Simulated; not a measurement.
# Na8O16Rh8, a composed functional: a self-consistent calculation at fixed positions

Program: an electronic-structure code (development build), plane waves with its own PAW datasets. The cell is strained, with displaced atoms. It was generated, and needn't be a real material.

## Input

Lengths are in Å, energies in eV and positions fractional. Keys for the starting density, mixing and convergence are left out.

```yaml
crystal:
  lattice:
    - [3.014188, 1.708722, -5.042209]
    - [-3.029265, 5.021273, -0.045263]
    - [6.322352, 3.456165, 5.231492]
  atoms:
    - { symbol: Na, position: [0.995482, 0.005596, 0.996777] }
    - { symbol: Na, position: [0.999718, 0.502969, 0.999753] }
    - { symbol: Na, position: [0.257078, 0.75016, 0.248914] }
    - { symbol: Na, position: [0.24749, 0.253059, 0.250345] }
    - { symbol: Na, position: [0.508504, 0.48879, 0.503] }
    - { symbol: Na, position: [0.500609, 0.993532, 0.498365] }
    - { symbol: Na, position: [0.755327, 0.255636, 0.74691] }
    - { symbol: Na, position: [0.754928, 0.747115, 0.751433] }
    - { symbol: O, position: [0.033397, 0.503082, 0.740376] }
    - { symbol: O, position: [0.02959, 0.005549, 0.730423] }
    - { symbol: O, position: [0.288123, 0.245488, 0.989962] }
    - { symbol: O, position: [0.272968, 0.753371, 0.978033] }
    - { symbol: O, position: [0.532109, 0.990108, 0.234128] }
    - { symbol: O, position: [0.533838, 0.495775, 0.237396] }
    - { symbol: O, position: [0.778703, 0.748082, 0.483026] }
    - { symbol: O, position: [0.775631, 0.256897, 0.487569] }
    - { symbol: O, position: [0.218921, 0.747732, 0.519094] }
    - { symbol: O, position: [0.216498, 0.25125, 0.512688] }
    - { symbol: O, position: [0.471632, 0.494169, 0.769956] }
    - { symbol: O, position: [0.469183, 0.99994, 0.769371] }
    - { symbol: O, position: [0.723234, 0.249125, 0.016604] }
    - { symbol: O, position: [0.729066, 0.746244, 0.016616] }
    - { symbol: O, position: [0.973046, 0.995141, 0.267281] }
    - { symbol: O, position: [0.970662, 0.505415, 0.272015] }
    - { symbol: Rh, position: [0.998681, 0.503153, 0.502568] }
    - { symbol: Rh, position: [0.994582, 0.998062, 0.503127] }
    - { symbol: Rh, position: [0.244521, 0.251223, 0.74989] }
    - { symbol: Rh, position: [0.249577, 0.73639, 0.753035] }
    - { symbol: Rh, position: [0.509275, 0.995491, 0.996847] }
    - { symbol: Rh, position: [0.502754, 0.502561, 0.996988] }
    - { symbol: Rh, position: [0.75489, 0.746536, 0.250021] }
    - { symbol: Rh, position: [0.747403, 0.246705, 0.244642] }
kpoints:
  mp_grid: { grid: [3, 3, 2], shift: [0.0, 0.0, 0.0] }
magnetization:
  spin_polarized: false
scf:
  occupations: { method: fermi_dirac }
  lower_state_search: "off"
hamiltonian:
  pseudopotentials: { kind: paw }
  xc: { exchange: { b88: 0.64, pbe: 0.36 }, correlation: lyp }
basis:
  ecutwfc: 420
```

## Result

- Free energy: -72294.3669 eV per cell, -2259.1990 eV per atom (its zero depends on the PAW datasets)
- Energy extrapolated to zero smearing: -72294.3651 eV per cell
- Valence electrons: 304
- k-points at the start of the run: 10
- Spin: not polarised

Electrons near each atom are the smooth valence density's integral over a sphere (radii in Å: Na 1.40, O 0.95, Rh 1.40). The spheres may overlap, only waves up to 11 Å⁻¹ are summed, and the values aren't ionic charges.

| Atom | Electrons |
|---|---|
| Na 1 | 8.68 |
| Na 2 | 8.68 |
| Na 3 | 8.66 |
| Na 4 | 8.64 |
| Na 5 | 8.70 |
| Na 6 | 8.63 |
| Na 7 | 8.68 |
| Na 8 | 8.65 |
| O 9 | 5.83 |
| O 10 | 5.78 |
| O 11 | 5.75 |
| O 12 | 5.77 |
| O 13 | 5.77 |
| O 14 | 5.77 |
| O 15 | 5.79 |
| O 16 | 5.76 |
| O 17 | 5.77 |
| O 18 | 5.75 |
| O 19 | 5.79 |
| O 20 | 5.75 |
| O 21 | 5.78 |
| O 22 | 5.78 |
| O 23 | 5.76 |
| O 24 | 5.77 |
| Rh 25 | 17.00 |
| Rh 26 | 16.91 |
| Rh 27 | 16.94 |
| Rh 28 | 17.03 |
| Rh 29 | 16.93 |
| Rh 30 | 16.88 |
| Rh 31 | 17.04 |
| Rh 32 | 16.87 |

Long-wave Fourier components of the smooth valence density, as the integral over the cell of the density times exp(-iG·r), in electrons:

| h k l | d, Å | Re | Im |
|---|---|---|---|
| 0 0 1 | 8.894 | 0.71 | 1.46 |
| 1 0 0 | 6.115 | 1.48 | 2.63 |
| 0 1 0 | 5.860 | -2.19 | 0.97 |
| 1 0 -1 | 5.103 | -75.1 | -0.86 |
| 0 1 -1 | 4.984 | 0.06 | 1.91 |
| 1 0 1 | 4.978 | 0.19 | 1.38 |
| 0 1 1 | 4.807 | 0.88 | -1.18 |
| 0 0 2 | 4.447 | 0.15 | 0.76 |
| 1 -1 0 | 4.252 | -0.02 | 0.43 |
| 1 1 0 | 4.210 | -0.18 | 1.65 |
| 1 1 -1 | 3.875 | 0.52 | -1.01 |
| 1 -1 1 | 3.852 | -2.15 | 0.93 |
| 1 -1 -1 | 3.821 | 0.87 | 1.78 |
| 1 1 1 | 3.739 | 0.06 | 1.08 |

This state isn't known to be the ground state.
